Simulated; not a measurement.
# CoLa, r2SCANh: a self-consistent calculation at fixed positions

Program: an electronic-structure code (development build), plane waves with its own PAW datasets. The cell is a known structure type with other elements put in, then strained and with its atoms displaced. It was generated, and needn't be a real material.

## Input

Lengths are in Å, energies in eV and positions fractional. Keys for the starting density, mixing and convergence are left out.

```yaml
crystal:
  lattice:
    - [3.380014, 0.005031, -0.010378]
    - [0.005031, 3.377318, 0.003846]
    - [-0.010378, 0.003846, 3.378546]
  atoms:
    - { symbol: Co, position: [0.504432, 0.461159, 0.417492], spin: 3.0 }
    - { symbol: La, position: [0.999828, 0.042831, 0.010184] }
kpoints:
  mp_grid: { grid: [5, 5, 5], shift: [0, 0, 0] }
magnetization:
  spin_polarized: true
scf:
  occupations: { method: fermi_dirac }
hamiltonian:
  pseudopotentials: { kind: paw }
  xc: r2scanh
basis:
  ecutwfc: 500
```

## Result

- Free energy: -11394.2636 eV per cell, -5697.1318 eV per atom (its zero depends on the PAW datasets)
- Energy extrapolated to zero smearing: -11394.2549 eV per cell
- Valence electrons: 28
- k-points at the start of the run: 63
- Spin: collinear
- Total spin moment of the cell: about 0.3 μB

Electrons near each atom are the smooth valence density's integral over a sphere (radii in Å: Co 1.39, La 1.40). The spheres may overlap, only waves up to 11 Å⁻¹ are summed, and the values aren't ionic charges. The spin moments are the program's own, from other spheres that don't overlap.

| Atom | Electrons | Spin moment, μB |
|---|---|---|
| Co 1 | 16.75 | 1.32 |
| La 2 | 8.54 | -0.28 |

Long-wave Fourier components of the smooth valence density, as its integral over the cell times exp(-iG·r), in electrons:

| h k l | d, Å | Re | Im |
|---|---|---|---|
| 1 0 0 | 3.380 | -8.58 | 0.38 |
| 0 0 1 | 3.378 | -6.80 | -6.99 |
| 0 1 0 | 3.377 | -8.34 | -4.56 |
| 1 0 -1 | 2.397 | 11.9 | -5.60 |
| 1 1 0 | 2.393 | 13.1 | 1.74 |
| 0 1 1 | 2.391 | 10.2 | 6.84 |
| 0 1 -1 | 2.386 | 13.0 | -3.48 |
| 1 -1 0 | 2.385 | 12.9 | -2.33 |
| 1 0 1 | 2.382 | 12.1 | 5.04 |
| 1 1 -1 | 1.955 | -7.67 | 2.52 |
| 1 -1 -1 | 1.954 | -5.30 | 7.08 |
| 1 1 1 | 1.950 | -5.67 | -6.68 |
| 1 -1 1 | 1.943 | -7.79 | -2.01 |
| 2 0 0 | 1.690 | 8.62 | -0.45 |

This state isn't known to be the ground state.
